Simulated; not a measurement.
# Cu6Se6, PBE: a self-consistent calculation at fixed positions

Program: an electronic-structure code (development build), plane waves with its own PAW datasets. The cell matches entry 9000063 of the Crystallography Open Database, at 1.010 times its volume per atom.

## Input

Lengths are in Å, energies in eV and positions fractional. Keys for the starting density, mixing and convergence are left out.

```yaml
crystal:
  lattice:
    - [3.95178, 0.0, 0.0]
    - [-1.97589, 3.422344, 0.0]
    - [0.0, 0.0, 17.310361]
  atoms:
    - { symbol: Cu, position: [0.33333, 0.66667, 0.75] }
    - { symbol: Cu, position: [0.66666, 0.33333, 0.25] }
    - { symbol: Cu, position: [0.33333, 0.66667, 0.107] }
    - { symbol: Cu, position: [0.66666, 0.33333, 0.607] }
    - { symbol: Cu, position: [0.33333, 0.66667, 0.393] }
    - { symbol: Cu, position: [0.66667, 0.33334, 0.893] }
    - { symbol: Se, position: [0.33333, 0.66667, 0.25] }
    - { symbol: Se, position: [0.66666, 0.33333, 0.75] }
    - { symbol: Se, position: [0.0, 0.0, 0.066] }
    - { symbol: Se, position: [0.0, 0.0, 0.566] }
    - { symbol: Se, position: [0.0, 0.0, 0.434] }
    - { symbol: Se, position: [0.0, 0.0, 0.934] }
kpoints:
  mp_grid: { grid: [5, 5, 1], shift: [0.0, 0.0, 0.5] }
magnetization:
  spin_polarized: false
scf:
  occupations: { method: fermi_dirac }
  lower_state_search: "off"
hamiltonian:
  pseudopotentials: { kind: paw }
  xc: pbe
basis:
  ecutwfc: 420
```

## Result

- Free energy: -72566.8302 eV per cell, -6047.2359 eV per atom (its zero depends on the PAW datasets)
- Energy extrapolated to zero smearing: -72566.7679 eV per cell
- Valence electrons: 210
- k-points at the start of the run: 5
- Spin: not polarised

Electrons near each atom are the smooth valence density's integral over a sphere (radii in Å: Cu 1.40, Se 1.40). The spheres may overlap, only waves up to 11 Å⁻¹ are summed, and the values aren't ionic charges.

| Atom | Electrons |
|---|---|
| Cu 1 | 18.70 |
| Cu 2 | 18.70 |
| Cu 3 | 18.61 |
| Cu 4 | 18.61 |
| Cu 5 | 18.61 |
| Cu 6 | 18.61 |
| Se 7 | 15.29 |
| Se 8 | 15.29 |
| Se 9 | 15.20 |
| Se 10 | 15.20 |
| Se 11 | 15.20 |
| Se 12 | 15.20 |

Long-wave Fourier components of the smooth valence density, as its integral over the cell times exp(-iG·r), in electrons:

| h k l | d, Å | Re | Im |
|---|---|---|---|
| 0 0 2 | 8.655 | -9.61 | 0.00 |
| 0 0 4 | 4.328 | -4.87 | 0.00 |
| 0 1 0 | 3.422 | -11.1 | 0.00 |
| 1 0 0 | 3.422 | -11.1 | 0.00 |
| 1 -1 0 | 3.422 | -11.1 | 0.00 |
| 0 1 1 | 3.357 | 26.6 | 0.00 |
| 0 1 -1 | 3.357 | -26.6 | 0.00 |
| 1 0 1 | 3.357 | -26.6 | 0.00 |
| 1 0 -1 | 3.357 | 26.6 | 0.00 |
| 1 -1 1 | 3.357 | 26.6 | 0.00 |
| 1 -1 -1 | 3.357 | -26.6 | 0.00 |
| 0 1 2 | 3.183 | 49.8 | 0.00 |
| 0 1 -2 | 3.183 | 49.8 | 0.00 |
| 1 0 2 | 3.183 | 49.8 | 0.00 |

This state isn't known to be the ground state.
